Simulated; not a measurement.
# Ag5Ba2LaS6, PBE: a self-consistent calculation at fixed positions

Program: an electronic-structure code (development build), plane waves with its own PAW datasets. The cell is a slab in vacuum. It was generated, and needn't be a real material.

## Input

Lengths are in Å, energies in eV and positions fractional. Keys for the starting density, mixing and convergence are left out.

```yaml
crystal:
  lattice:
    - [16.832102, 0.0, 0.0]
    - [1.082102, 11.267245, 0.0]
    - [0.0, 0.0, 11.509978]
  atoms:
    - { symbol: Ag, position: [0.100161, 0.762375, 0.071605] }
    - { symbol: Ag, position: [0.060734, 0.242437, 0.012366] }
    - { symbol: Ag, position: [0.090981, 0.036186, 0.019688] }
    - { symbol: Ba, position: [0.811923, 0.308299, 0.033779] }
    - { symbol: Ba, position: [0.349947, 0.718714, 0.028046] }
    - { symbol: La, position: [0.585625, 0.49556, 0.026021] }
    - { symbol: S, position: [0.204422, 0.896076, 0.140119] }
    - { symbol: S, position: [0.407734, 0.114882, 0.085547] }
    - { symbol: S, position: [0.191776, 0.558449, 0.130123] }
    - { symbol: S, position: [0.424594, 0.460414, 0.1263] }
    - { symbol: Ag, position: [0.916207, 0.956722, 0.092058] }
    - { symbol: Ag, position: [0.719812, 0.038239, 0.114659] }
    - { symbol: S, position: [0.528598, 0.746094, 0.011051] }
    - { symbol: S, position: [0.642333, 0.226926, 0.098154] }
kpoints:
  mp_grid: { grid: [1, 2, 1], shift: [0.0, 0.5, 0.0] }
magnetization:
  spin_polarized: false
scf:
  occupations: { method: cold, width: 0.2088 }
  lower_state_search: "off"
hamiltonian:
  pseudopotentials: { kind: paw }
  xc: pbe
basis:
  ecutwfc: 420
```

## Result

- Free energy: -61506.3303 eV per cell, -4393.3093 eV per atom (its zero depends on the PAW datasets)
- Energy extrapolated to zero smearing: -61506.3350 eV per cell
- Valence electrons: 162
- k-points at the start of the run: 1
- Spin: not polarised

Electrons near each atom are the smooth valence density's integral over a sphere (radii in Å: Ag 1.40, Ba 1.40, La 1.40, S 1.32). The spheres may overlap, only waves up to 11 Å⁻¹ are summed, and the values aren't ionic charges.

| Atom | Electrons |
|---|---|
| Ag 1 | 17.83 |
| Ag 2 | 18.02 |
| Ag 3 | 17.99 |
| Ba 4 | 7.28 |
| Ba 5 | 7.30 |
| La 6 | 8.09 |
| S 7 | 5.03 |
| S 8 | 4.77 |
| S 9 | 4.92 |
| S 10 | 4.99 |
| Ag 11 | 17.81 |
| Ag 12 | 17.88 |
| S 13 | 5.13 |
| S 14 | 5.16 |

Long-wave Fourier components of the smooth valence density, as its integral over the cell times exp(-iG·r), in electrons:

| h k l | d, Å | Re | Im |
|---|---|---|---|
| 1 0 0 | 16.755 | 33.8 | -5.85 |
| 0 0 1 | 11.510 | 137 | -58.9 |
| 0 1 0 | 11.267 | 40.1 | -3.10 |
| 1 1 0 | 9.793 | 60.5 | 6.52 |
| 1 0 1 | 9.487 | 34.6 | -14.8 |
| 1 0 -1 | 9.487 | 29.4 | 2.21 |
| 1 -1 0 | 8.961 | 13.7 | 15.2 |
| 2 0 0 | 8.377 | 15.3 | -36.1 |
| 0 1 1 | 8.052 | 36.9 | -23.7 |
| 0 1 -1 | 8.052 | 29.4 | 15.2 |
| 1 1 1 | 7.459 | 76.7 | -26.3 |
| 1 1 -1 | 7.459 | 25.6 | 19.8 |
| 1 -1 1 | 7.071 | 18.2 | 14.9 |
| 1 -1 -1 | 7.071 | 11.7 | 11.0 |

This state isn't known to be the ground state.
